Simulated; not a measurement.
# F6TlRb2K, a composed functional: a self-consistent calculation at fixed positions

Program: an electronic-structure code (development build), plane waves with its own PAW datasets. The cell is a known structure type with other elements put in, at an estimated volume. It was generated, and needn't be a real material.

## Input

Lengths are in Å, energies in eV and positions fractional. Keys for the starting density, mixing and convergence are left out.

```yaml
crystal:
  lattice:
    - [0.0, 4.59211, 4.59211]
    - [4.59211, 0.0, 4.59211]
    - [4.59211, 4.59211, 0.0]
  atoms:
    - { symbol: F, position: [0.7807, 0.2193, 0.2193] }
    - { symbol: F, position: [0.2193, 0.7807, 0.2193] }
    - { symbol: F, position: [0.2193, 0.7807, 0.7807] }
    - { symbol: F, position: [0.7807, 0.2193, 0.7807] }
    - { symbol: F, position: [0.2193, 0.2193, 0.7807] }
    - { symbol: F, position: [0.7807, 0.7807, 0.2193] }
    - { symbol: Tl, position: [0.0, 0.0, 0.0] }
    - { symbol: Rb, position: [0.25, 0.25, 0.25] }
    - { symbol: Rb, position: [0.75, 0.75, 0.75] }
    - { symbol: K, position: [0.5, 0.5, 0.5] }
kpoints:
  mp_grid: { grid: [4, 4, 4], shift: [0.0, 0.0, 0.0] }
magnetization:
  spin_polarized: false
scf:
  occupations: { method: fermi_dirac, width: 0.0844 }
  lower_state_search: "off"
hamiltonian:
  pseudopotentials: { kind: paw }
  xc: { exchange: { b88: 0.36, rpbe: 0.64 }, correlation: vwn5 }
basis:
  ecutwfc: 420
```

## Result

- Free energy: -24690.4568 eV per cell, -2469.0457 eV per atom (its zero depends on the PAW datasets)
- Energy extrapolated to zero smearing: -24690.4568 eV per cell
- Valence electrons: 82
- k-points at the start of the run: 8
- Spin: not polarised

Electrons near each atom are the smooth valence density's integral over a sphere (radii in Å: F 0.96, Tl 1.40, Rb 1.40, K 1.40). The spheres may overlap, only waves up to 11 Å⁻¹ are summed, and the values aren't ionic charges.

| Atom | Electrons |
|---|---|
| F 1 | 6.77 |
| F 2 | 6.77 |
| F 3 | 6.77 |
| F 4 | 6.77 |
| F 5 | 6.77 |
| F 6 | 6.77 |
| Tl 7 | 11.95 |
| Rb 8 | 7.45 |
| Rb 9 | 7.45 |
| K 10 | 7.90 |

Long-wave Fourier components of the smooth valence density, as its integral over the cell times exp(-iG·r), in electrons:

| h k l | d, Å | Re | Im |
|---|---|---|---|
| 0 1 0 | 5.303 | 10.6 | 0.00 |
| 1 0 0 | 5.303 | 10.6 | 0.00 |
| 1 1 1 | 5.303 | 10.6 | 0.00 |
| 0 0 1 | 5.303 | 10.6 | 0.00 |
| 0 1 1 | 4.592 | 17.8 | 0.00 |
| 1 0 1 | 4.592 | 17.8 | 0.00 |
| 1 1 0 | 4.592 | 17.8 | 0.00 |
| 1 2 1 | 3.247 | 12.2 | 0.00 |
| 1 -1 0 | 3.247 | 12.2 | 0.00 |
| 2 1 1 | 3.247 | 12.2 | 0.00 |
| 0 1 -1 | 3.247 | 12.2 | 0.00 |
| 1 0 -1 | 3.247 | 12.2 | 0.00 |
| 1 1 2 | 3.247 | 12.2 | 0.00 |
| 0 1 2 | 2.769 | -0.10 | 0.00 |

This state isn't known to be the ground state.
